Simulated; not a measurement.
# Si2Ir2Lu, HSE06: a self-consistent calculation at fixed positions

Program: an electronic-structure code (development build), plane waves with its own PAW datasets. The cell is a known structure type with other elements put in, at an estimated volume. It was generated, and needn't be a real material.

## Input

Lengths are in Å, energies in eV and positions fractional. Keys for the starting density, mixing and convergence are left out.

```yaml
crystal:
  lattice:
    - [0.0, 4.06741688, 0.0]
    - [4.06741688, 0.0, 0.0]
    - [2.03370844, 2.03370844, -4.94495821]
  atoms:
    - { symbol: Si, position: [0.375, 0.375, 0.25] }
    - { symbol: Si, position: [0.625, 0.625, 0.75] }
    - { symbol: Ir, position: [0.75, 0.25, 0.5] }
    - { symbol: Ir, position: [0.25, 0.75, 0.5] }
    - { symbol: Lu, position: [0.0, 0.0, 0.0] }
kpoints:
  mp_grid: { grid: [3, 3, 3], shift: [0, 0, 0] }
magnetization:
  spin_polarized: false
scf:
  occupations: { method: gaussian, width: 0.011 }
hamiltonian:
  pseudopotentials: { kind: paw }
  xc: hse06
basis:
  ecutwfc: 420
```

## Result

The hybrid ran on the mesh above. Its free energy and density were then corrected to a 5×5×4 mesh, by adding the change that a PBE run showed between the two meshes.

- Free energy: -39884.6885 eV per cell, -7976.9377 eV per atom (its zero depends on the PAW datasets)
- Valence electrons: 67
- k-points at the start of the run: 6
- Spin: not polarised

Electrons near each atom are the smooth valence density's integral over a sphere (radii in Å: Si 1.40, Ir 1.40, Lu 1.40). The spheres may overlap, only waves up to 11 Å⁻¹ are summed, and the values aren't ionic charges.

| Atom | Electrons |
|---|---|
| Si 1 | 4.10 |
| Si 2 | 4.10 |
| Ir 3 | 16.36 |
| Ir 4 | 16.36 |
| Lu 5 | 22.77 |

Long-wave Fourier components of the smooth valence density, as the integral over the cell of the density times exp(-iG·r), in electrons:

| h k l | d, Å | Re | Im |
|---|---|---|---|
| 0 0 1 | 4.945 | -6.44 | 0.00 |
| 0 1 0 | 3.762 | 16.7 | 0.00 |
| 0 1 1 | 3.762 | 16.7 | 0.00 |
| 1 0 0 | 3.762 | 16.7 | 0.00 |
| 1 0 1 | 3.762 | 16.7 | 0.00 |
| 1 1 1 | 2.876 | -0.58 | 0.00 |
| 1 -1 0 | 2.876 | -0.58 | 0.00 |
| 0 1 2 | 2.561 | 16.3 | 0.00 |
| 0 1 -1 | 2.561 | 16.3 | 0.00 |
| 1 0 2 | 2.561 | 16.3 | 0.00 |
| 1 0 -1 | 2.561 | 16.3 | 0.00 |
| 1 1 0 | 2.486 | 31.1 | 0.00 |
| 1 1 2 | 2.486 | 31.1 | 0.00 |
| 1 -1 1 | 2.486 | 31.1 | 0.00 |

This state isn't known to be the ground state.
